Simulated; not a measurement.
# CsO2La2, r2SCAN: a self-consistent calculation at fixed positions

Program: an electronic-structure code (development build), plane waves with its own PAW datasets. The cell is a known structure type with other elements put in, at an estimated volume. It was generated, and needn't be a real material.

## Input

Lengths are in Å, energies in eV and positions fractional. Keys for the starting density, mixing and convergence are left out.

```yaml
crystal:
  lattice:
    - [0.0, 4.284909, 0.0]
    - [4.284909, 0.0, 0.0]
    - [2.142454, 2.142454, -6.804972]
  atoms:
    - { symbol: Cs, position: [0.0, 0.0, 0.0] }
    - { symbol: O, position: [0.25, 0.75, 0.5] }
    - { symbol: O, position: [0.75, 0.25, 0.5] }
    - { symbol: La, position: [0.34175, 0.34175, 0.3165] }
    - { symbol: La, position: [0.65825, 0.65825, 0.6835] }
kpoints:
  mp_grid: { grid: [5, 5, 3], shift: [0.0, 0.0, 0.5] }
magnetization:
  spin_polarized: false
scf:
  occupations: { method: cold, width: 0.035 }
  lower_state_search: "off"
hamiltonian:
  pseudopotentials: { kind: paw }
  xc: r2scan
basis:
  ecutwfc: 500
```

## Result

- Free energy: -19356.8860 eV per cell, -3871.3772 eV per atom (its zero depends on the PAW datasets)
- Energy extrapolated to zero smearing: -19356.8861 eV per cell
- Valence electrons: 43
- k-points at the start of the run: 24
- Spin: not polarised

Electrons near each atom are the smooth valence density's integral over a sphere (radii in Å: Cs 1.40, O 0.95, La 1.40). The spheres may overlap, only waves up to 11 Å⁻¹ are summed, and the values aren't ionic charges.

| Atom | Electrons |
|---|---|
| Cs 1 | 6.74 |
| O 2 | 5.66 |
| O 3 | 5.66 |
| La 4 | 8.22 |
| La 5 | 8.22 |

Long-wave Fourier components of the smooth valence density, as its integral over the cell times exp(-iG·r), in electrons:

| h k l | d, Å | Re | Im |
|---|---|---|---|
| 0 0 1 | 6.805 | -11.4 | 0.00 |
| 0 1 1 | 4.087 | -2.09 | 0.00 |
| 0 1 0 | 4.087 | -2.09 | 0.00 |
| 1 0 0 | 4.087 | -2.09 | 0.00 |
| 1 0 1 | 4.087 | -2.09 | 0.00 |
| 0 0 2 | 3.402 | 7.66 | 0.00 |
| 0 1 2 | 3.115 | 11.5 | 0.00 |
| 0 1 -1 | 3.115 | 11.5 | 0.00 |
| 1 0 -1 | 3.115 | 11.5 | 0.00 |
| 1 0 2 | 3.115 | 11.5 | 0.00 |
| 1 1 1 | 3.030 | 2.00 | 0.00 |
| 1 -1 0 | 3.030 | 2.01 | 0.00 |
| 1 1 0 | 2.768 | 8.26 | 0.00 |
| 1 1 2 | 2.768 | 8.26 | 0.00 |

This state isn't known to be the ground state.
